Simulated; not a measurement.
# Ho3Al9, r2SCAN: a self-consistent calculation at fixed positions

Program: an electronic-structure code (development build), plane waves with its own PAW datasets. The cell is disordered. It was generated, and needn't be a real material.

## Input

Lengths are in Å, energies in eV and positions fractional. Keys for the starting density, mixing and convergence are left out.

```yaml
crystal:
  lattice:
    - [6.611326, 1.399476, 0.836263]
    - [-0.525384, 5.725267, 0.341789]
    - [-0.992662, -0.866129, 5.962614]
  atoms:
    - { symbol: Ho, position: [0.643704, 0.093123, 0.786518] }
    - { symbol: Al, position: [0.3328, 0.309788, 0.048534] }
    - { symbol: Al, position: [0.389297, 0.602047, 0.366858] }
    - { symbol: Al, position: [0.890855, 0.701353, 0.625717] }
    - { symbol: Ho, position: [0.909844, 0.890647, 0.21431] }
    - { symbol: Ho, position: [0.208844, 0.96398, 0.661552] }
    - { symbol: Al, position: [0.753011, 0.54092, 0.919219] }
    - { symbol: Al, position: [0.009419, 0.38129, 0.186012] }
    - { symbol: Al, position: [0.896205, 0.299098, 0.5345] }
    - { symbol: Al, position: [0.413561, 0.88048, 0.084421] }
    - { symbol: Al, position: [0.217219, 0.463482, 0.666885] }
    - { symbol: Al, position: [0.660553, 0.333515, 0.222083] }
kpoints:
  mp_grid: { grid: [3, 3, 3], shift: [0.5, 0.5, 0.0] }
magnetization:
  spin_polarized: false
scf:
  occupations: { method: fermi_dirac, width: 0.084 }
  lower_state_search: standard
hamiltonian:
  pseudopotentials: { kind: paw }
  xc: r2scan
basis:
  ecutwfc: 500
```

## Result

- Free energy: -38843.2857 eV per cell, -3236.9405 eV per atom (its zero depends on the PAW datasets)
- Energy extrapolated to zero smearing: -38842.8253 eV per cell
- Valence electrons: 90
- k-points at the start of the run: 14
- Spin: not polarised

Electrons near each atom are the smooth valence density's integral over a sphere (radii in Å: Ho 1.40, Al 1.40). The spheres may overlap, only waves up to 11 Å⁻¹ are summed, and the values aren't ionic charges.

| Atom | Electrons |
|---|---|
| Ho 1 | 19.13 |
| Al 2 | 2.45 |
| Al 3 | 2.33 |
| Al 4 | 2.49 |
| Ho 5 | 19.05 |
| Ho 6 | 19.13 |
| Al 7 | 2.39 |
| Al 8 | 2.43 |
| Al 9 | 2.62 |
| Al 10 | 2.12 |
| Al 11 | 2.33 |
| Al 12 | 2.59 |

Long-wave Fourier components of the smooth valence density, as its integral over the cell times exp(-iG·r), in electrons:

| h k l | d, Å | Re | Im |
|---|---|---|---|
| 1 0 0 | 6.746 | 9.43 | 6.80 |
| 0 0 1 | 6.082 | -0.56 | 13.3 |
| 0 1 0 | 5.705 | 38.5 | 3.25 |
| 1 0 -1 | 4.656 | -13.7 | 31.1 |
| 1 1 0 | 4.637 | 10.5 | 16.3 |
| 1 0 1 | 4.389 | 4.83 | -4.72 |
| 0 1 -1 | 4.293 | -15.6 | -17.0 |
| 1 -1 0 | 4.121 | -0.25 | -12.3 |
| 0 1 1 | 4.040 | 12.1 | 11.8 |
| 1 1 -1 | 3.858 | -14.4 | 14.7 |
| 1 1 1 | 3.537 | 4.98 | 11.1 |
| 1 -1 1 | 3.424 | 6.92 | -19.5 |
| 1 -1 -1 | 3.400 | -6.93 | 33.0 |
| 2 0 0 | 3.373 | -10.6 | -5.41 |

This state isn't known to be the ground state.
